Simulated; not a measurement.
# SmZn2, a composed functional: a self-consistent calculation at fixed positions

Program: an electronic-structure code (development build), plane waves with its own PAW datasets. The cell is a known structure type with other elements put in, at an estimated volume. It was generated, and needn't be a real material.

## Input

Lengths are in Å, energies in eV and positions fractional. Keys for the starting density, mixing and convergence are left out.

```yaml
crystal:
  lattice:
    - [4.185619, 0.0, 0.0]
    - [-2.092809, 3.624856, 0.0]
    - [0.0, 0.0, 4.155722]
  atoms:
    - { symbol: Sm, position: [0.0, 0.0, 0.0] }
    - { symbol: Zn, position: [0.3333, 0.6667, 0.5] }
    - { symbol: Zn, position: [0.6666, 0.3333, 0.5] }
kpoints:
  mp_grid: { grid: [3, 3, 3], shift: [0, 0, 0] }
magnetization:
  spin_polarized: false
scf:
  occupations: { method: fermi_dirac }
hamiltonian:
  pseudopotentials: { kind: paw }
  xc:
    exchange: pbe
    correlation: pbe
    exx: { coeff: 0.141, omega: 0.321 }
basis:
  ecutwfc: 420
```

## Result

The hybrid ran on the mesh above. Its free energy and density were then corrected to a 5×5×4 mesh, by adding the change that a PBE run showed between the two meshes.

- Free energy: -14878.8287 eV per cell, -4959.6096 eV per atom (its zero depends on the PAW datasets)
- Valence electrons: 40
- Spin: not polarised

Electrons near each atom are the smooth valence density's integral over a sphere (radii in Å: Sm 1.40, Zn 1.40). The spheres may overlap, only waves up to 11 Å⁻¹ are summed, and the values aren't ionic charges.

| Atom | Electrons |
|---|---|
| Sm 1 | 13.72 |
| Zn 2 | 11.54 |
| Zn 3 | 11.54 |

Long-wave Fourier components of the smooth valence density, as the integral over the cell of the density times exp(-iG·r), in electrons:

| h k l | d, Å | Re | Im |
|---|---|---|---|
| 0 0 1 | 4.156 | -8.48 | 0.00 |
| 0 1 0 | 3.625 | 0.92 | 0.00 |
| 1 0 0 | 3.625 | 0.91 | 0.00 |
| 1 -1 0 | 3.625 | 0.91 | 0.00 |
| 0 1 1 | 2.732 | 15.9 | 0.00 |
| 0 1 -1 | 2.732 | 15.9 | 0.00 |
| 1 0 1 | 2.732 | 15.9 | 0.00 |
| 1 0 -1 | 2.732 | 15.9 | 0.00 |
| 1 -1 1 | 2.732 | 15.9 | 0.00 |
| 1 -1 -1 | 2.732 | 15.9 | 0.00 |
| 1 1 0 | 2.093 | 18.7 | 0.00 |
| 1 -2 0 | 2.093 | 18.7 | 0.00 |
| 2 -1 0 | 2.093 | 18.7 | 0.01 |
| 0 0 2 | 2.078 | 18.7 | 0.00 |

This state isn't known to be the ground state. Spin polarisation was switched off, and a magnetic state may lie much lower.
